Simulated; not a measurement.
# Li4Al4O8, r2SCAN: a self-consistent calculation at fixed positions

Program: an electronic-structure code (development build), plane waves with its own PAW datasets. The cell is a slab in vacuum. It was generated, and needn't be a real material.

## Input

Lengths are in Å, energies in eV and positions fractional. Keys for the starting density, mixing and convergence are left out.

```yaml
crystal:
  lattice:
    - [5.839783, 0.0, 0.0]
    - [0.07502, 2.863812, 0.0]
    - [0.0, 0.0, 23.19895647]
  atoms:
    - { symbol: Li, position: [0.106777, 0.737142, 0.37311517] }
    - { symbol: Li, position: [0.357469, 0.340085, 0.44458494] }
    - { symbol: Li, position: [0.569385, 0.72016, 0.54257908] }
    - { symbol: Li, position: [0.852535, 0.254373, 0.63360421] }
    - { symbol: Al, position: [0.616182, 0.799084, 0.36639579] }
    - { symbol: Al, position: [0.883086, 0.321249, 0.44622954] }
    - { symbol: Al, position: [0.105091, 0.706999, 0.5351512] }
    - { symbol: Al, position: [0.3431, 0.200211, 0.62461322] }
    - { symbol: O, position: [0.363425, 0.296488, 0.36853451] }
    - { symbol: O, position: [0.648606, 0.806003, 0.44973901] }
    - { symbol: O, position: [0.843999, 0.183021, 0.5382686] }
    - { symbol: O, position: [0.105771, 0.751931, 0.62522848] }
    - { symbol: O, position: [0.815466, 0.309745, 0.37211226] }
    - { symbol: O, position: [0.081612, 0.737189, 0.46485174] }
    - { symbol: O, position: [0.344294, 0.188221, 0.54534187] }
    - { symbol: O, position: [0.574692, 0.740029, 0.63035171] }
kpoints:
  mp_grid: { grid: [3, 6, 1], shift: [0.0, 0.0, 0.0] }
magnetization:
  spin_polarized: false
scf:
  occupations: { method: cold, width: 0.0158 }
  lower_state_search: "off"
hamiltonian:
  pseudopotentials: { kind: paw }
  xc: r2scan
efield:
  axis: 3
  dipole_correction: true
basis:
  ecutwfc: 500
```

## Result

- Free energy: -7549.7474 eV per cell, -471.8592 eV per atom (its zero depends on the PAW datasets)
- Energy extrapolated to zero smearing: -7549.7476 eV per cell
- Valence electrons: 72
- k-points at the start of the run: 10
- Spin: not polarised

Electrons near each atom are the smooth valence density's integral over a sphere (radii in Å: Li 1.40, Al 1.40, O 0.95). The spheres may overlap, only waves up to 11 Å⁻¹ are summed, and the values aren't ionic charges.

| Atom | Electrons |
|---|---|
| Li 1 | 3.28 |
| Li 2 | 3.79 |
| Li 3 | 3.78 |
| Li 4 | 3.08 |
| Al 5 | 3.25 |
| Al 6 | 4.03 |
| Al 7 | 3.78 |
| Al 8 | 3.25 |
| O 9 | 5.73 |
| O 10 | 5.83 |
| O 11 | 5.72 |
| O 12 | 5.77 |
| O 13 | 5.94 |
| O 14 | 6.01 |
| O 15 | 5.87 |
| O 16 | 5.73 |

Long-wave Fourier components of the smooth valence density, as its integral over the cell times exp(-iG·r), in electrons:

| h k l | d, Å | Re | Im |
|---|---|---|---|
| 0 0 1 | 23.199 | -58.9 | -0.65 |
| 0 0 2 | 11.600 | 27.8 | 0.83 |
| 0 0 3 | 7.733 | 2.68 | -0.51 |
| 1 0 0 | 5.838 | -0.60 | 1.19 |
| 0 0 4 | 5.800 | -17.0 | 0.02 |
| 1 0 1 | 5.661 | 0.98 | -0.81 |
| 1 0 -1 | 5.661 | -1.00 | -1.23 |
| 1 0 2 | 5.215 | -0.53 | 0.59 |
| 1 0 -2 | 5.215 | 3.11 | 0.67 |
| 1 0 3 | 4.659 | 0.11 | -0.85 |
| 1 0 -3 | 4.659 | -4.50 | 0.30 |
| 0 0 5 | 4.640 | 12.2 | 0.38 |
| 1 0 4 | 4.114 | 0.02 | 1.51 |
| 1 0 -4 | 4.114 | 4.52 | -1.26 |

This state isn't known to be the ground state.
